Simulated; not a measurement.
# O, PBE: a self-consistent calculation at fixed positions

Program: an electronic-structure code (development build), plane waves with its own PAW datasets. The system is an isolated atom, molecule or cluster in a periodic box.

## Input

Lengths are in Å, energies in eV and positions fractional. Keys for the starting density, mixing and convergence are left out.

```yaml
crystal:
  lattice:
    - [9.773451, 0.0, 0.0]
    - [0.0, 9.965182, 0.0]
    - [0.0, 0.0, 11.651138]
  atoms:
    - { symbol: O, position: [0.220421, 0.586645, 0.409597] }
kpoints:
  mp_grid: { grid: [1, 1, 1], shift: [0.0, 0.0, 0.0] }
magnetization:
  spin_polarized: false
scf:
  occupations: { method: methfessel_paxton, width: 0.0651 }
  lower_state_search: "off"
hamiltonian:
  pseudopotentials: { kind: paw }
  xc: pbe
basis:
  ecutwfc: 420
```

## Result

- Free energy: -560.0062 eV per cell, -560.0062 eV per atom (its zero depends on the PAW datasets)
- Energy extrapolated to zero smearing: -559.9941 eV per cell
- Valence electrons: 6
- k-points at the start of the run: 1
- Spin: not polarised

Electrons near each atom are the smooth valence density's integral over a sphere (radii in Å: O 0.95). The spheres may overlap, only waves up to 11 Å⁻¹ are summed, and the values aren't ionic charges.

| Atom | Electrons |
|---|---|
| O 1 | 5.00 |

Long-wave Fourier components of the smooth valence density, as its integral over the cell times exp(-iG·r), in electrons:

| h k l | d, Å | Re | Im |
|---|---|---|---|
| 0 0 1 | 11.651 | -4.93 | -3.14 |
| 0 1 0 | 9.965 | -4.95 | 3.00 |
| 1 0 0 | 9.774 | 1.07 | -5.68 |
| 0 1 1 | 7.573 | 5.64 | 0.13 |
| 0 1 -1 | 7.573 | 2.50 | -5.06 |
| 1 0 1 | 7.488 | -3.86 | 4.11 |
| 1 0 -1 | 7.488 | 2.10 | 5.23 |
| 1 1 0 | 6.978 | 1.96 | 5.22 |
| 1 -1 0 | 6.978 | -3.72 | 4.16 |
| 1 1 1 | 5.986 | 1.13 | -5.32 |
| 1 1 -1 | 5.986 | -4.35 | -3.27 |
| 1 -1 1 | 5.986 | 5.24 | -1.46 |
| 1 -1 -1 | 5.986 | 0.88 | -5.37 |
| 0 0 2 | 5.826 | 2.28 | 4.91 |

This state isn't known to be the ground state.
